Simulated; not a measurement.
# TmCu3, LDA: a self-consistent calculation at fixed positions

Program: an electronic-structure code (development build), plane waves with its own PAW datasets. The cell is a known structure type with other elements put in, at an estimated volume. It was generated, and needn't be a real material.

## Input

Lengths are in Å, energies in eV and positions fractional. Keys for the starting density, mixing and convergence are left out.

```yaml
crystal:
  lattice:
    - [3.97019508, 0.0, 0.0]
    - [0.0, 3.97019508, 0.0]
    - [0.0, 0.0, 3.97019508]
  atoms:
    - { symbol: Tm, position: [0.0, 0.0, 0.0], spin: 2, spin_axis: [1.0, 0.0, 0.0] }
    - { symbol: Cu, position: [0.0, 0.5, 0.5], spin: 1, spin_axis: [1.0, 0.0, 0.0] }
    - { symbol: Cu, position: [0.5, 0.0, 0.5], spin: 1, spin_axis: [1.0, 0.0, 0.0] }
    - { symbol: Cu, position: [0.5, 0.5, 0.0], spin: 1, spin_axis: [1.0, 0.0, 0.0] }
kpoints:
  mp_grid: { grid: [5, 5, 5], shift: [0.5, 0.5, 0.5] }
magnetization:
  noncollinear: true
  spin_orbit: false
  spin_spiral: { q: [0.0, 0.0, 0.0] }
scf:
  occupations: { method: fermi_dirac, width: 0.0176 }
hamiltonian:
  pseudopotentials: { kind: paw }
  xc: lda
basis:
  ecutwfc: 420
```

## Result

- Free energy: -32348.7938 eV per cell, -8087.1984 eV per atom (its zero depends on the PAW datasets)
- Energy extrapolated to zero smearing: -32348.7776 eV per cell
- Valence electrons: 80
- k-points at the start of the run: 10
- Spin: spinor wavefunctions

Electrons near each atom are the smooth valence density's integral over a sphere (radii in Å: Tm 1.40, Cu 1.40). The spheres may overlap, only waves up to 11 Å⁻¹ are summed, and the values aren't ionic charges. The spin moments are the program's own, under a smooth weight round each atom that overlaps its neighbours', so an atom can show some of a neighbour's spin and they needn't add up to the total. Each is in the spiral's frame at its atom.

| Atom | Electrons | Spin moment (x, y, z), μB |
|---|---|---|
| Tm 1 | 21.00 | 1.31, 0.00, 0.00 |
| Cu 2 | 18.45 | 0.00, 0.00, 0.00 |
| Cu 3 | 18.45 | 0.00, 0.00, 0.00 |
| Cu 4 | 18.45 | 0.00, 0.00, 0.00 |

Long-wave Fourier components of the smooth valence density, as its integral over the cell times exp(-iG·r), in electrons:

| h k l | d, Å | Re | Im |
|---|---|---|---|
| 0 0 1 | 3.970 | 1.88 | 0.00 |
| 0 1 0 | 3.970 | 1.88 | 0.00 |
| 1 0 0 | 3.970 | 1.88 | 0.00 |
| 0 1 1 | 2.807 | 1.05 | 0.00 |
| 0 1 -1 | 2.807 | 1.05 | 0.00 |
| 1 0 1 | 2.807 | 1.05 | 0.00 |
| 1 0 -1 | 2.807 | 1.05 | 0.00 |
| 1 1 0 | 2.807 | 1.05 | 0.00 |
| 1 -1 0 | 2.807 | 1.05 | 0.00 |
| 1 1 1 | 2.292 | 50.6 | 0.00 |
| 1 1 -1 | 2.292 | 50.6 | 0.00 |
| 1 -1 1 | 2.292 | 50.6 | 0.00 |
| 1 -1 -1 | 2.292 | 50.6 | 0.00 |
| 0 0 2 | 1.985 | 45.3 | 0.00 |

A later search on this cell and these settings reached a state 2.4 meV per atom lower, so the state above isn't the ground state. An open f shell has many self-consistent states, and a run often ends in a higher one.
